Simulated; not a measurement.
# GaHSnBa, a composed functional: a self-consistent calculation at fixed positions

Program: an electronic-structure code (development build), plane waves with its own PAW datasets. The cell is strained, with displaced atoms. It was generated, and needn't be a real material.

## Input

Lengths are in Å, energies in eV and positions fractional. Keys for the starting density, mixing and convergence are left out.

```yaml
crystal:
  lattice:
    - [4.610501, -0.005901, -0.005142]
    - [-2.310361, 3.991259, -0.001287]
    - [-0.006077, -0.005264, 5.459532]
  atoms:
    - { symbol: Ga, position: [0.628871, 0.31505, 0.568472] }
    - { symbol: H, position: [0.648017, 0.329167, 0.895881] }
    - { symbol: Sn, position: [0.30477, 0.62812, 0.417599] }
    - { symbol: Ba, position: [0.996241, 0.983548, 0.003114] }
kpoints:
  mp_grid: { grid: [3, 3, 2], shift: [0, 0, 0] }
magnetization:
  spin_polarized: false
scf:
  occupations: { method: fermi_dirac, width: 0.0265 }
hamiltonian:
  pseudopotentials: { kind: paw }
  xc:
    exchange: hjs_pbesol
    correlation: pbesol
    exx: { coeff: 0.161, omega: 0.272 }
basis:
  ecutwfc: 420
```

## Result

The hybrid ran on the mesh above. Its free energy and density were then corrected to a 5×5×4 mesh, by adding the change that a PBEsol run showed between the two meshes.

- Free energy: -15614.6003 eV per cell, -3903.6501 eV per atom (its zero depends on the PAW datasets)
- Valence electrons: 38
- k-points at the start of the run: 10
- Spin: not polarised

Electrons near each atom are the smooth valence density's integral over a sphere (radii in Å: Ga 1.40, H 0.66, Sn 1.40, Ba 1.40). The spheres may overlap, only waves up to 11 Å⁻¹ are summed, and the values aren't ionic charges.

| Atom | Electrons |
|---|---|
| Ga 1 | 11.97 |
| H 2 | 0.64 |
| Sn 3 | 12.32 |
| Ba 4 | 7.35 |

Long-wave Fourier components of the smooth valence density, as its integral over the cell times exp(-iG·r), in electrons:

| h k l | d, Å | Re | Im |
|---|---|---|---|
| 0 0 1 | 5.460 | -12.9 | -0.60 |
| 1 -1 0 | 3.996 | -3.79 | -1.65 |
| 0 1 0 | 3.988 | -6.41 | -2.43 |
| 1 0 0 | 3.987 | -5.92 | -1.23 |
| 1 -1 -1 | 3.226 | 2.37 | 0.16 |
| 1 0 -1 | 3.224 | 19.2 | 3.03 |
| 0 1 -1 | 3.224 | 5.00 | 1.17 |
| 1 -1 1 | 3.223 | 18.2 | 0.45 |
| 0 1 1 | 3.217 | 19.2 | 3.47 |
| 1 0 1 | 3.216 | 4.62 | -0.16 |
| 0 0 2 | 2.730 | 12.4 | 0.40 |
| 1 -2 0 | 2.306 | 15.9 | -2.09 |
| 2 -1 0 | 2.305 | 15.6 | 3.45 |
| 1 1 0 | 2.301 | 15.1 | 5.46 |

This state isn't known to be the ground state.
